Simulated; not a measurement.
# Cs2Cd2Br6, r2SCAN: a self-consistent calculation at fixed positions

Program: an electronic-structure code (development build), plane waves with its own PAW datasets. The cell matches entry 4312887 of the Crystallography Open Database, at 1.023 times its volume per atom.

## Input

Lengths are in Å, energies in eV and positions fractional. Keys for the starting density, mixing and convergence are left out.

```yaml
crystal:
  lattice:
    - [3.893881, 6.7444, 0.0]
    - [-3.893881, 6.7444, 0.0]
    - [0.0, 0.0, 6.79405]
  atoms:
    - { symbol: Cs, position: [0.3333, 0.3334, 0.6336] }
    - { symbol: Cs, position: [0.6666, 0.6667, 0.1336] }
    - { symbol: Cd, position: [0.0, 0.0, 0.3784] }
    - { symbol: Cd, position: [0.0, 0.0, 0.8784] }
    - { symbol: Br, position: [0.33195, 0.83402, 0.6321] }
    - { symbol: Br, position: [0.16598, 0.16597, 0.1321] }
    - { symbol: Br, position: [0.83403, 0.33195, 0.6321] }
    - { symbol: Br, position: [0.66805, 0.16598, 0.1321] }
    - { symbol: Br, position: [0.83402, 0.83403, 0.6321] }
    - { symbol: Br, position: [0.16597, 0.66805, 0.1321] }
kpoints:
  mp_grid: { grid: [3, 3, 3], shift: [0.0, 0.0, 0.0] }
magnetization:
  spin_polarized: false
scf:
  occupations: { method: cold, width: 0.0102 }
  lower_state_search: "off"
hamiltonian:
  pseudopotentials: { kind: paw }
  xc: r2scan
basis:
  ecutwfc: 500
```

## Result

- Free energy: -44680.3478 eV per cell, -4468.0348 eV per atom (its zero depends on the PAW datasets)
- Energy extrapolated to zero smearing: -44680.3478 eV per cell
- Valence electrons: 100
- k-points at the start of the run: 10
- Spin: not polarised

Electrons near each atom are the smooth valence density's integral over a sphere (radii in Å: Cs 1.40, Cd 1.40, Br 1.40). The spheres may overlap, only waves up to 11 Å⁻¹ are summed, and the values aren't ionic charges.

| Atom | Electrons |
|---|---|
| Cs 1 | 6.67 |
| Cs 2 | 6.67 |
| Cd 3 | 18.53 |
| Cd 4 | 18.53 |
| Br 5 | 6.10 |
| Br 6 | 6.10 |
| Br 7 | 6.10 |
| Br 8 | 6.10 |
| Br 9 | 6.10 |
| Br 10 | 6.10 |

Long-wave Fourier components of the smooth valence density, as the integral over the cell of the density times exp(-iG·r), in electrons:

| h k l | d, Å | Re | Im |
|---|---|---|---|
| 1 1 0 | 6.744 | 35.5 | 0.00 |
| 0 1 0 | 6.744 | 35.5 | 0.00 |
| 1 0 0 | 6.744 | 35.5 | 0.00 |
| 1 1 1 | 4.787 | -0.79 | -0.60 |
| 1 1 -1 | 4.787 | 0.79 | -0.60 |
| 0 1 1 | 4.787 | 0.79 | 0.60 |
| 0 1 -1 | 4.787 | -0.79 | 0.60 |
| 1 0 1 | 4.787 | 0.79 | 0.60 |
| 1 0 -1 | 4.787 | -0.79 | 0.60 |
| 1 2 0 | 3.894 | 31.3 | 0.00 |
| 2 1 0 | 3.894 | 31.3 | 0.00 |
| 1 -1 0 | 3.894 | 31.3 | 0.01 |
| 0 0 2 | 3.397 | -1.49 | 0.12 |
| 2 2 0 | 3.372 | 14.6 | 0.00 |

This state isn't known to be the ground state.
